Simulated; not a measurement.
# I6ZrBi2, r2SCAN: a self-consistent calculation at fixed positions

Program: an electronic-structure code (development build), plane waves with its own PAW datasets. The cell is a known structure type with other elements put in, at an estimated volume. It was generated, and needn't be a real material.

## Input

Lengths are in Å, energies in eV and positions fractional. Keys for the starting density, mixing and convergence are left out.

```yaml
crystal:
  lattice:
    - [0.0, 5.605556, 5.605556]
    - [5.605556, 0.0, 5.605556]
    - [5.605556, 5.605556, 0.0]
  atoms:
    - { symbol: I, position: [0.7563, 0.2437, 0.2437] }
    - { symbol: I, position: [0.2437, 0.7563, 0.2437] }
    - { symbol: I, position: [0.2437, 0.7563, 0.7563] }
    - { symbol: I, position: [0.7563, 0.2437, 0.7563] }
    - { symbol: I, position: [0.2437, 0.2437, 0.7563] }
    - { symbol: I, position: [0.7563, 0.7563, 0.2437] }
    - { symbol: Zr, position: [0.0, 0.0, 0.0] }
    - { symbol: Bi, position: [0.25, 0.25, 0.25] }
    - { symbol: Bi, position: [0.75, 0.75, 0.75] }
kpoints:
  mp_grid: { grid: [3, 3, 3], shift: [0.0, 0.0, 0.0] }
magnetization:
  spin_polarized: false
scf:
  occupations: { method: gaussian, width: 0.0587 }
  lower_state_search: "off"
hamiltonian:
  pseudopotentials: { kind: paw }
  xc: r2scan
basis:
  ecutwfc: 500
```

## Result

- Free energy: -74186.8882 eV per cell, -8242.9876 eV per atom (its zero depends on the PAW datasets)
- Energy extrapolated to zero smearing: -74186.8805 eV per cell
- Valence electrons: 144
- k-points at the start of the run: 4
- Spin: not polarised

Electrons near each atom are the smooth valence density's integral over a sphere (radii in Å: I 1.40, Zr 1.40, Bi 1.40). The spheres may overlap, only waves up to 11 Å⁻¹ are summed, and the values aren't ionic charges.

| Atom | Electrons |
|---|---|
| I 1 | 15.13 |
| I 2 | 15.13 |
| I 3 | 15.13 |
| I 4 | 15.13 |
| I 5 | 15.13 |
| I 6 | 15.13 |
| Zr 7 | 10.08 |
| Bi 8 | 12.52 |
| Bi 9 | 12.52 |

Long-wave Fourier components of the smooth valence density, as its integral over the cell times exp(-iG·r), in electrons:

| h k l | d, Å | Re | Im |
|---|---|---|---|
| 0 0 1 | 6.473 | 13.5 | 0.00 |
| 0 1 0 | 6.473 | 13.5 | 0.00 |
| 1 0 0 | 6.473 | 13.5 | 0.00 |
| 1 1 1 | 6.473 | 13.5 | 0.00 |
| 0 1 1 | 5.606 | 14.1 | 0.00 |
| 1 0 1 | 5.606 | 14.1 | 0.00 |
| 1 1 0 | 5.606 | 14.1 | 0.00 |
| 0 1 -1 | 3.964 | 2.86 | 0.00 |
| 1 0 -1 | 3.964 | 2.86 | 0.00 |
| 1 1 2 | 3.964 | 2.86 | 0.00 |
| 1 2 1 | 3.964 | 2.86 | 0.00 |
| 1 -1 0 | 3.964 | 2.86 | 0.00 |
| 2 1 1 | 3.964 | 2.86 | 0.00 |
| 0 1 2 | 3.380 | 5.72 | 0.00 |

This state isn't known to be the ground state.
